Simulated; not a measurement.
# Sb4Mg4Cu4, a composed functional: a self-consistent calculation at fixed positions

Program: an electronic-structure code (development build), plane waves with its own PAW datasets. The cell is strained, with displaced atoms. It was generated, and needn't be a real material.

## Input

Lengths are in Å, energies in eV and positions fractional. Keys for the starting density, mixing and convergence are left out.

```yaml
crystal:
  lattice:
    - [-6.059832, 3.05741, 3.140617]
    - [2.914059, -3.12154, 6.113649]
    - [3.042661, 3.138648, -0.055747]
  atoms:
    - { symbol: Sb, position: [0.006511, 0.99078, 0.037376] }
    - { symbol: Sb, position: [0.003817, 0.501232, 0.529426] }
    - { symbol: Sb, position: [0.496079, 0.754848, 0.235496] }
    - { symbol: Sb, position: [0.49217, 0.248774, 0.754807] }
    - { symbol: Mg, position: [0.239524, 0.380853, 0.128614] }
    - { symbol: Mg, position: [0.24875, 0.871752, 0.62014] }
    - { symbol: Mg, position: [0.751595, 0.142325, 0.365811] }
    - { symbol: Mg, position: [0.738573, 0.616269, 0.849205] }
    - { symbol: Cu, position: [0.128563, 0.191179, 0.556145] }
    - { symbol: Cu, position: [0.119109, 0.704345, 0.070167] }
    - { symbol: Cu, position: [0.631199, 0.924056, 0.828606] }
    - { symbol: Cu, position: [0.6357, 0.424306, 0.305031] }
kpoints:
  mp_grid: { grid: [3, 3, 4], shift: [0.5, 0.5, 0.0] }
magnetization:
  spin_polarized: false
scf:
  occupations: { method: fermi_dirac }
  lower_state_search: "off"
hamiltonian:
  pseudopotentials: { kind: paw }
  xc: { exchange: { pbe: 0.42, rpw86: 0.58 }, correlation: pbe }
basis:
  ecutwfc: 420
```

## Result

- Free energy: -60341.3550 eV per cell, -5028.4463 eV per atom (its zero depends on the PAW datasets)
- Energy extrapolated to zero smearing: -60341.3262 eV per cell
- Valence electrons: 176
- k-points at the start of the run: 19
- Spin: not polarised

Electrons near each atom are the smooth valence density's integral over a sphere (radii in Å: Sb 1.40, Mg 1.40, Cu 1.40). The spheres may overlap, only waves up to 11 Å⁻¹ are summed, and the values aren't ionic charges.

| Atom | Electrons |
|---|---|
| Sb 1 | 13.31 |
| Sb 2 | 13.29 |
| Sb 3 | 13.26 |
| Sb 4 | 13.27 |
| Mg 5 | 8.99 |
| Mg 6 | 9.05 |
| Mg 7 | 9.03 |
| Mg 8 | 9.04 |
| Cu 9 | 18.81 |
| Cu 10 | 18.87 |
| Cu 11 | 18.73 |
| Cu 12 | 18.77 |

Long-wave Fourier components of the smooth valence density, as the integral over the cell of the density times exp(-iG·r), in electrons:

| h k l | d, Å | Re | Im |
|---|---|---|---|
| 0 1 0 | 7.355 | 0.45 | 0.73 |
| 1 0 0 | 7.096 | 1.66 | -0.34 |
| 1 -1 0 | 5.573 | -0.78 | -3.24 |
| 1 1 0 | 4.740 | 0.91 | -1.55 |
| 0 0 1 | 4.188 | 1.93 | -2.63 |
| 1 0 -1 | 4.162 | -2.70 | 4.29 |
| 0 1 -1 | 3.776 | 5.11 | 9.63 |
| 0 2 0 | 3.678 | -7.29 | 8.26 |
| 1 -1 -1 | 3.641 | 2.48 | -1.34 |
| 1 1 -1 | 3.604 | 9.80 | 67.9 |
| 2 0 0 | 3.548 | 7.25 | -64.1 |
| 0 1 1 | 3.517 | 10.2 | 57.5 |
| 1 -2 0 | 3.503 | 12.6 | 58.4 |
| 2 -1 0 | 3.417 | 0.42 | -3.40 |

This state isn't known to be the ground state.
